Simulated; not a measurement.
# Au4Se8Na4, a composed functional: a self-consistent calculation at fixed positions

Program: an electronic-structure code (development build), plane waves with its own PAW datasets. The cell is a known structure type with other elements put in, at an estimated volume, with no exact symmetry. It was generated, and needn't be a real material.

## Input

Lengths are in Å, energies in eV and positions fractional. Keys for the starting density, mixing and convergence are left out.

```yaml
crystal:
  lattice:
    - [7.1577204, 0.01719468, -0.00435981]
    - [0.02059533, 8.5743393, 0.0028003]
    - [-1.81253057, -0.00217489, 6.6199466]
  atoms:
    - { symbol: Au, position: [0.206405, 0.651037, 0.990191] }
    - { symbol: Au, position: [0.815696, 0.139976, 0.499397] }
    - { symbol: Au, position: [0.746262, 0.382745, 0.010982] }
    - { symbol: Au, position: [0.18314, 0.901508, 0.494886] }
    - { symbol: Se, position: [0.433424, 0.803853, 0.273686] }
    - { symbol: Se, position: [0.560128, 0.348907, 0.246369] }
    - { symbol: Se, position: [0.565022, 0.182364, 0.760879] }
    - { symbol: Se, position: [0.412895, 0.672341, 0.73323] }
    - { symbol: Na, position: [0.312058, 0.367128, 0.506343] }
    - { symbol: Na, position: [0.731884, 0.844506, 0.014361] }
    - { symbol: Na, position: [0.720035, 0.634923, 0.503468] }
    - { symbol: Na, position: [0.204481, 0.10643, 0.940682] }
    - { symbol: Se, position: [0.968501, 0.5644, 0.204291] }
    - { symbol: Se, position: [0.02637, 0.095333, 0.30619] }
    - { symbol: Se, position: [0.010489, 0.398897, 0.786856] }
    - { symbol: Se, position: [0.975897, 0.925305, 0.707635] }
kpoints:
  mp_grid: { grid: [3, 2, 3], shift: [0.0, 0.5, 0.5] }
magnetization:
  spin_polarized: false
scf:
  occupations: { method: fermi_dirac }
  lower_state_search: "off"
hamiltonian:
  pseudopotentials: { kind: paw }
  xc: { exchange: r2scan, correlation: pbe }
basis:
  ecutwfc: 500
```

## Result

- Free energy: -102428.5403 eV per cell, -6401.7838 eV per atom (its zero depends on the PAW datasets)
- Energy extrapolated to zero smearing: -102428.5305 eV per cell
- Valence electrons: 240
- k-points at the start of the run: 9
- Spin: not polarised

Electrons near each atom are the smooth valence density's integral over a sphere (radii in Å: Au 1.40, Se 1.40, Na 1.40). The spheres may overlap, only waves up to 11 Å⁻¹ are summed, and the values aren't ionic charges.

| Atom | Electrons |
|---|---|
| Au 1 | 17.76 |
| Au 2 | 17.89 |
| Au 3 | 17.96 |
| Au 4 | 18.02 |
| Se 5 | 14.96 |
| Se 6 | 15.04 |
| Se 7 | 14.99 |
| Se 8 | 14.95 |
| Na 9 | 8.28 |
| Na 10 | 8.18 |
| Na 11 | 8.27 |
| Na 12 | 8.30 |
| Se 13 | 15.08 |
| Se 14 | 15.48 |
| Se 15 | 14.89 |
| Se 16 | 15.27 |

Long-wave Fourier components of the smooth valence density, as the integral over the cell of the density times exp(-iG·r), in electrons:

| h k l | d, Å | Re | Im |
|---|---|---|---|
| 0 1 0 | 8.574 | -2.46 | -2.21 |
| 1 0 0 | 6.902 | 19.6 | 0.76 |
| 0 0 1 | 6.619 | -4.43 | 2.68 |
| 1 0 -1 | 5.570 | -8.63 | 1.18 |
| 1 1 0 | 5.389 | 53.0 | -11.3 |
| 1 -1 0 | 5.364 | -23.2 | -5.05 |
| 0 1 1 | 5.241 | -33.6 | 10.2 |
| 0 1 -1 | 5.238 | -40.0 | -3.14 |
| 1 1 -1 | 4.678 | -4.82 | 3.83 |
| 1 -1 -1 | 4.664 | -15.2 | -6.36 |
| 0 2 0 | 4.287 | -8.94 | 1.06 |
| 1 0 1 | 4.248 | 3.19 | 5.82 |
| 1 1 1 | 3.812 | -37.6 | 4.68 |
| 1 -1 1 | 3.802 | -38.9 | -7.93 |

This state isn't known to be the ground state.
